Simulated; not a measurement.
# Mg4Se4S, a composed functional: a self-consistent calculation at fixed positions

Program: an electronic-structure code (development build), plane waves with its own PAW datasets. The cell is a crystal's, with a point defect. It was generated, and needn't be a real material.

## Input

Lengths are in Å, energies in eV and positions fractional. Keys for the starting density, mixing and convergence are left out.

```yaml
crystal:
  lattice:
    - [-2.798843, -0.017049, 2.778998]
    - [2.754948, -5.546725, 2.769201]
    - [2.832864, 5.590541, 2.778919]
  atoms:
    - { symbol: Mg, position: [0.018341, 0.976386, 0.980679] }
    - { symbol: Mg, position: [0.011331, 0.448028, 0.490015] }
    - { symbol: Mg, position: [0.464315, 0.016983, 0.500868] }
    - { symbol: Mg, position: [0.383079, 0.455205, 0.941486] }
    - { symbol: Se, position: [0.913594, 0.235031, 0.732086] }
    - { symbol: Se, position: [0.010534, 0.737678, 0.228526] }
    - { symbol: Se, position: [0.520355, 0.222281, 0.263701] }
    - { symbol: Se, position: [0.531253, 0.755224, 0.730007] }
    - { symbol: S, position: [0.053787, 0.406362, 0.138764] }
kpoints:
  mp_grid: { grid: [3, 2, 2], shift: [0, 0, 0] }
magnetization:
  spin_polarized: false
scf:
  occupations: { method: fermi_dirac }
hamiltonian:
  pseudopotentials: { kind: paw }
  xc:
    exchange: hjs_pbesol
    correlation: pbesol
    exx: { coeff: 0.223, omega: 0.216 }
basis:
  ecutwfc: 420
```

## Result

The hybrid ran on the mesh above. Its free energy and density were then corrected to a 5×3×3 mesh, by adding the change that a PBEsol run showed between the two meshes.

- Free energy: -30303.7186 eV per cell, -3367.0798 eV per atom (its zero depends on the PAW datasets)
- Valence electrons: 110
- k-points at the start of the run: 8
- Spin: not polarised

Electrons near each atom are the smooth valence density's integral over a sphere (radii in Å: Mg 1.40, Se 1.40, S 1.32). The spheres may overlap, only waves up to 11 Å⁻¹ are summed, and the values aren't ionic charges.

| Atom | Electrons |
|---|---|
| Mg 1 | 8.85 |
| Mg 2 | 9.08 |
| Mg 3 | 9.02 |
| Mg 4 | 9.50 |
| Se 5 | 15.31 |
| Se 6 | 15.28 |
| Se 7 | 15.27 |
| Se 8 | 15.09 |
| S 9 | 5.93 |

Long-wave Fourier components of the smooth valence density, as its integral over the cell times exp(-iG·r), in electrons:

| h k l | d, Å | Re | Im |
|---|---|---|---|
| 0 0 1 | 6.463 | -0.21 | -0.15 |
| 0 1 0 | 6.396 | -0.21 | -7.55 |
| 0 1 -1 | 5.568 | -1.32 | 1.97 |
| 1 0 0 | 3.944 | 4.05 | 0.10 |
| 0 1 1 | 3.937 | -3.44 | 5.29 |
| 1 0 -1 | 3.383 | 13.4 | -0.07 |
| 0 1 -2 | 3.372 | -5.08 | -1.97 |
| 1 -1 0 | 3.358 | -10.3 | 3.83 |
| 1 1 0 | 3.356 | -2.69 | 5.61 |
| 1 0 1 | 3.351 | 0.26 | -10.4 |
| 0 2 -1 | 3.343 | 6.24 | 3.99 |
| 1 1 -1 | 3.232 | -17.4 | 1.59 |
| 0 0 2 | 3.232 | -18.1 | -1.88 |
| 1 -1 1 | 3.205 | -16.4 | 5.89 |

This state isn't known to be the ground state.
